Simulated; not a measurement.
# TmP2Ge2, r2SCAN: a self-consistent calculation at fixed positions

Program: an electronic-structure code (development build), plane waves with its own PAW datasets. The cell is a known structure type with other elements put in, at an estimated volume. It was generated, and needn't be a real material.

## Input

Lengths are in Å, energies in eV and positions fractional. Keys for the starting density, mixing and convergence are left out.

```yaml
crystal:
  lattice:
    - [0.0, 4.360218, 0.0]
    - [4.360218, 0.0, 0.0]
    - [2.180109, 2.180109, -5.082944]
  atoms:
    - { symbol: Tm, position: [0.0, 0.0, 0.0] }
    - { symbol: P, position: [0.75, 0.25, 0.5] }
    - { symbol: P, position: [0.25, 0.75, 0.5] }
    - { symbol: Ge, position: [0.375, 0.375, 0.25] }
    - { symbol: Ge, position: [0.625, 0.625, 0.75] }
kpoints:
  mp_grid: { grid: [5, 5, 4], shift: [0.0, 0.0, 0.5] }
magnetization:
  spin_polarized: false
scf:
  occupations: { method: cold, width: 0.027 }
  lower_state_search: standard
hamiltonian:
  pseudopotentials: { kind: paw }
  xc: r2scan
basis:
  ecutwfc: 500
```

## Result

- Free energy: -23045.7005 eV per cell, -4609.1401 eV per atom (its zero depends on the PAW datasets)
- Energy extrapolated to zero smearing: -23045.7008 eV per cell
- Valence electrons: 61
- k-points at the start of the run: 30
- Spin: not polarised

Electrons near each atom are the smooth valence density's integral over a sphere (radii in Å: Tm 1.40, P 1.39, Ge 1.40). The spheres may overlap, only waves up to 11 Å⁻¹ are summed, and the values aren't ionic charges.

| Atom | Electrons |
|---|---|
| Tm 1 | 20.82 |
| P 2 | 4.53 |
| P 3 | 4.53 |
| Ge 4 | 13.12 |
| Ge 5 | 13.12 |

Long-wave Fourier components of the smooth valence density, as its integral over the cell times exp(-iG·r), in electrons:

| h k l | d, Å | Re | Im |
|---|---|---|---|
| 0 0 1 | 5.083 | 12.5 | 0.00 |
| 0 1 0 | 4.007 | 2.37 | 0.00 |
| 0 1 1 | 4.007 | 2.37 | 0.00 |
| 1 0 0 | 4.007 | 2.37 | 0.00 |
| 1 0 1 | 4.007 | 2.37 | 0.00 |
| 1 1 1 | 3.083 | 31.9 | 0.00 |
| 1 -1 0 | 3.083 | 31.9 | 0.00 |
| 0 1 2 | 2.676 | 27.5 | 0.00 |
| 0 1 -1 | 2.676 | 27.5 | 0.00 |
| 1 0 2 | 2.676 | 27.5 | 0.00 |
| 1 0 -1 | 2.676 | 27.5 | 0.00 |
| 1 1 0 | 2.636 | 17.1 | 0.00 |
| 1 1 2 | 2.636 | 17.1 | 0.00 |
| 1 -1 1 | 2.636 | 17.1 | 0.00 |

This state isn't known to be the ground state.
